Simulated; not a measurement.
# B6Ni3Er2, PBE: a self-consistent calculation at fixed positions

Program: an electronic-structure code (development build), plane waves with its own PAW datasets. The cell matches entry 1511600 of the Crystallography Open Database, at 1.040 times its volume per atom.

## Input

Lengths are in Å, energies in eV and positions fractional. Keys for the starting density, mixing and convergence are left out.

```yaml
crystal:
  lattice:
    - [3.90071, 4.37228, 0.0]
    - [3.90071, -4.37228, 0.0]
    - [0.0, 0.0, -3.507144]
  atoms:
    - { symbol: B, position: [0.326, 0.326, 0.5] }
    - { symbol: B, position: [0.674, 0.674, 0.5] }
    - { symbol: Ni, position: [0.0, 0.0, 0.5] }
    - { symbol: B, position: [0.391, 0.077, 0.5] }
    - { symbol: B, position: [0.609, 0.923, 0.5] }
    - { symbol: B, position: [0.077, 0.391, 0.5] }
    - { symbol: B, position: [0.923, 0.609, 0.5] }
    - { symbol: Ni, position: [0.2246, 0.2246, 0.0] }
    - { symbol: Ni, position: [0.7754, 0.7754, 0.0] }
    - { symbol: Er, position: [0.2728, 0.7272, 0.0] }
    - { symbol: Er, position: [0.7272, 0.2728, 0.0] }
kpoints:
  mp_grid: { grid: [3, 3, 5], shift: [0.5, 0.5, 0.0] }
magnetization:
  spin_polarized: false
scf:
  occupations: { method: fermi_dirac }
  lower_state_search: "off"
hamiltonian:
  pseudopotentials: { kind: paw }
  xc: pbe
basis:
  ecutwfc: 420
```

## Result

- Free energy: -42630.5614 eV per cell, -3875.5056 eV per atom (its zero depends on the PAW datasets)
- Energy extrapolated to zero smearing: -42629.9850 eV per cell
- Valence electrons: 116
- k-points at the start of the run: 12
- Spin: not polarised

Electrons near each atom are the smooth valence density's integral over a sphere (radii in Å: B 1.15, Ni 1.38, Er 1.40). The spheres may overlap, only waves up to 11 Å⁻¹ are summed, and the values aren't ionic charges.

| Atom | Electrons |
|---|---|
| B 1 | 3.69 |
| B 2 | 3.69 |
| Ni 3 | 17.89 |
| B 4 | 3.38 |
| B 5 | 3.38 |
| B 6 | 3.38 |
| B 7 | 3.38 |
| Ni 8 | 18.39 |
| Ni 9 | 18.39 |
| Er 10 | 20.05 |
| Er 11 | 20.05 |

Long-wave Fourier components of the smooth valence density, as its integral over the cell times exp(-iG·r), in electrons:

| h k l | d, Å | Re | Im |
|---|---|---|---|
| 0 1 0 | 5.821 | 14.6 | 0.00 |
| 1 0 0 | 5.821 | 14.6 | 0.00 |
| 1 -1 0 | 4.372 | 13.9 | 0.00 |
| 1 1 0 | 3.901 | 10.1 | 0.00 |
| 0 0 1 | 3.507 | 36.0 | 0.00 |
| 0 1 1 | 3.004 | -12.4 | 0.00 |
| 0 1 -1 | 3.004 | -12.4 | 0.00 |
| 1 0 1 | 3.004 | -12.4 | 0.00 |
| 1 0 -1 | 3.004 | -12.4 | 0.00 |
| 0 2 0 | 2.911 | -38.9 | 0.00 |
| 2 0 0 | 2.911 | -38.9 | 0.00 |
| 1 -1 1 | 2.736 | -13.7 | 0.00 |
| 1 -1 -1 | 2.736 | -13.7 | 0.00 |
| 1 -2 0 | 2.731 | 26.8 | 0.00 |

This state isn't known to be the ground state.
